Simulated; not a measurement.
# Cd2Ti2O6, r2SCAN: a self-consistent calculation at fixed positions

Program: an electronic-structure code (development build), plane waves with its own PAW datasets. The cell matches entry 1010902 of the Crystallography Open Database, at 1.038 times its volume per atom.

## Input

Lengths are in Å, energies in eV and positions fractional. Keys for the starting density, mixing and convergence are left out.

```yaml
crystal:
  lattice:
    - [7.59301596, 0.0, 0.0]
    - [0.0, 3.79650798, 0.0]
    - [0.0, 0.0, 3.79650798]
  atoms:
    - { symbol: Cd, position: [0.0, 0.0, 0.0] }
    - { symbol: Cd, position: [0.5, 0.0, 0.0] }
    - { symbol: Ti, position: [0.25, 0.5, 0.5] }
    - { symbol: Ti, position: [0.75, 0.5, 0.5] }
    - { symbol: O, position: [0.0, 0.0, 0.5] }
    - { symbol: O, position: [0.5, 0.0, 0.5] }
    - { symbol: O, position: [0.25, 0.0, 0.0] }
    - { symbol: O, position: [0.75, 0.0, 0.0] }
    - { symbol: O, position: [0.0, 0.5, 0.0] }
    - { symbol: O, position: [0.5, 0.5, 0.0] }
kpoints:
  mp_grid: { grid: [3, 5, 5], shift: [0.5, 0.5, 0.5] }
magnetization:
  spin_polarized: true
scf:
  occupations: { method: fermi_dirac, width: 0.0396 }
hamiltonian:
  pseudopotentials: { kind: paw }
  xc: r2scan
basis:
  ecutwfc: 500
```

## Result

- Free energy: -24943.8574 eV per cell, -2494.3857 eV per atom (its zero depends on the PAW datasets)
- Energy extrapolated to zero smearing: -24943.8398 eV per cell
- Valence electrons: 100
- k-points at the start of the run: 12
- Spin: collinear
- Total spin moment of the cell: about 2.9 μB

Electrons near each atom are the smooth valence density's integral over a sphere (radii in Å: Cd 1.40, Ti 1.40, O 0.95). The spheres may overlap, only waves up to 11 Å⁻¹ are summed, and the values aren't ionic charges. The spin moments are the program's own, from other spheres that don't overlap.

| Atom | Electrons | Spin moment, μB |
|---|---|---|
| Cd 1 | 20.61 | -0.02 |
| Cd 2 | 20.61 | -0.02 |
| Ti 3 | 10.22 | 1.39 |
| Ti 4 | 10.22 | 1.39 |
| O 5 | 5.79 | -0.04 |
| O 6 | 5.79 | -0.04 |
| O 7 | 5.80 | -0.05 |
| O 8 | 5.80 | -0.05 |
| O 9 | 5.79 | -0.04 |
| O 10 | 5.79 | -0.04 |

Long-wave Fourier components of the smooth valence density, as the integral over the cell of the density times exp(-iG·r), in electrons:

| h k l | d, Å | Re | Im |
|---|---|---|---|
| 0 0 1 | 3.796 | 23.9 | 0.00 |
| 0 1 0 | 3.796 | 23.9 | 0.00 |
| 2 0 0 | 3.796 | 23.8 | 0.00 |
| 0 1 1 | 2.684 | 29.5 | 0.00 |
| 0 1 -1 | 2.684 | 29.5 | 0.00 |
| 2 0 1 | 2.684 | 29.4 | 0.00 |
| 2 0 -1 | 2.684 | 29.4 | 0.00 |
| 2 1 0 | 2.684 | 29.4 | 0.00 |
| 2 -1 0 | 2.684 | 29.4 | 0.00 |
| 2 1 1 | 2.192 | -10.8 | 0.00 |
| 2 1 -1 | 2.192 | -10.8 | 0.00 |
| 2 -1 1 | 2.192 | -10.8 | 0.00 |
| 2 -1 -1 | 2.192 | -10.8 | 0.00 |
| 0 0 2 | 1.898 | 43.6 | 0.00 |

This state isn't known to be the ground state.
